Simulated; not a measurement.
# Se2, a composed functional: a self-consistent calculation at fixed positions

Program: an electronic-structure code (development build), plane waves with its own PAW datasets. The cell is a crystal's, with a point defect. It was generated, and needn't be a real material.

## Input

Lengths are in Å, energies in eV and positions fractional. Keys for the starting density, mixing and convergence are left out.

```yaml
crystal:
  lattice:
    - [1.712319, 2.818793, -0.010107]
    - [-1.681573, 2.801041, 0.044555]
    - [-1.797512, 0.966215, 6.464487]
  atoms:
    - { symbol: Se, position: [0.212458, 0.50392, 0.733765] }
    - { symbol: Se, position: [0.359986, 0.173479, 0.27447] }
kpoints:
  mp_grid: { grid: [4, 4, 2], shift: [0, 0, 0] }
magnetization:
  spin_polarized: false
scf:
  occupations: { method: fermi_dirac }
hamiltonian:
  pseudopotentials: { kind: paw }
  xc: { exchange: pbesol, correlation: pbesol, exx: { coeff: 0.166 } }
basis:
  ecutwfc: 420
```

## Result

The hybrid ran on the mesh above. Its free energy and density were then corrected to a 6×7×3 mesh, by adding the change that a PBEsol run showed between the two meshes.

- Free energy: -10864.4899 eV per cell, -5432.2449 eV per atom (its zero depends on the PAW datasets)
- Valence electrons: 32
- k-points at the start of the run: 20
- Spin: not polarised

Electrons near each atom are the smooth valence density's integral over a sphere (radii in Å: Se 1.40). The spheres may overlap, only waves up to 11 Å⁻¹ are summed, and the values aren't ionic charges.

| Atom | Electrons |
|---|---|
| Se 1 | 14.42 |
| Se 2 | 14.42 |

Long-wave Fourier components of the smooth valence density, as its integral over the cell times exp(-iG·r), in electrons:

| h k l | d, Å | Re | Im |
|---|---|---|---|
| 0 0 1 | 6.428 | -3.66 | 0.09 |
| 0 0 2 | 3.214 | -21.5 | 1.11 |
| 1 0 0 | 2.876 | -4.21 | -18.2 |
| 0 1 1 | 2.873 | -9.08 | -13.8 |
| 1 0 -1 | 2.810 | -1.36 | -6.63 |
| 1 1 0 | 2.775 | -12.1 | 12.1 |
| 0 1 0 | 2.743 | -5.42 | -8.70 |
| 1 1 1 | 2.707 | -5.96 | 6.27 |
| 0 1 2 | 2.517 | 7.69 | 11.0 |
| 1 0 1 | 2.473 | 2.61 | 10.1 |
| 1 1 -1 | 2.415 | 8.60 | -8.16 |
| 1 0 -2 | 2.352 | 3.07 | 17.3 |
| 1 1 2 | 2.284 | 11.1 | -12.3 |
| 0 1 -1 | 2.276 | 8.12 | 13.8 |

This state isn't known to be the ground state.
